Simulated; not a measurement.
# ScO2Cu, PBE: a self-consistent calculation at fixed positions

Program: an electronic-structure code (development build), plane waves with its own PAW datasets. The cell is strained, with displaced atoms. It was generated, and needn't be a real material.

## Input

Lengths are in Å, energies in eV and positions fractional. Keys for the starting density, mixing and convergence are left out.

```yaml
crystal:
  lattice:
    - [1.621421, 2.812695, -0.004422]
    - [-1.628048, 2.816521, 0.002666]
    - [-1.638397, 0.938316, 5.766369]
  atoms:
    - { symbol: Sc, position: [0.530511, 0.9525, 0.517692] }
    - { symbol: O, position: [0.100975, 0.785805, 0.320449] }
    - { symbol: O, position: [0.904275, 0.210837, 0.688419] }
    - { symbol: Cu, position: [0.018708, 0.988799, 0.005219], spin: 1, spin_axis: [1.0, 0.0, 0.0] }
kpoints:
  mp_grid: { grid: [6, 7, 3], shift: [0.5, 0.0, 0.0] }
magnetization:
  noncollinear: true
  spin_orbit: false
  spin_spiral: { q: [0.0, 0.0, 0.5] }
scf:
  occupations: { method: fermi_dirac }
hamiltonian:
  pseudopotentials: { kind: paw }
  xc: pbe
basis:
  ecutwfc: 420
```

## Result

- Free energy: -9900.2798 eV per cell, -2475.0699 eV per atom (its zero depends on the PAW datasets)
- Energy extrapolated to zero smearing: -9900.2798 eV per cell
- Valence electrons: 42
- k-points at the start of the run: 63
- Spin: spinor wavefunctions, with every site's spin moment under 0.01 μB

Electrons near each atom are the smooth valence density's integral over a sphere (radii in Å: Sc 1.40, O 0.95, Cu 1.40). The spheres may overlap, only waves up to 11 Å⁻¹ are summed, and the values aren't ionic charges.

| Atom | Electrons |
|---|---|
| Sc 1 | 9.88 |
| O 2 | 5.73 |
| O 3 | 5.77 |
| Cu 4 | 19.04 |

Long-wave Fourier components of the smooth valence density, as its integral over the cell times exp(-iG·r), in electrons:

| h k l | d, Å | Re | Im |
|---|---|---|---|
| 0 0 1 | 5.763 | 3.93 | 0.53 |
| 0 0 2 | 2.881 | 14.4 | -1.95 |
| 0 1 1 | 2.782 | 15.0 | -0.69 |
| 1 1 0 | 2.778 | 14.6 | -1.34 |
| 1 0 0 | 2.773 | 15.1 | -0.62 |
| 1 0 -1 | 2.677 | 21.0 | -1.61 |
| 1 1 1 | 2.676 | 21.8 | -1.19 |
| 0 1 0 | 2.676 | 21.0 | 2.64 |
| 0 1 2 | 2.364 | 11.3 | 0.76 |
| 1 1 -1 | 2.359 | 11.0 | 0.75 |
| 1 0 1 | 2.352 | 11.1 | -3.12 |
| 1 0 -2 | 2.186 | 0.91 | -1.06 |
| 1 1 2 | 2.182 | 0.76 | -0.41 |
| 0 1 -1 | 2.180 | 1.20 | -0.82 |

This state isn't known to be the ground state.
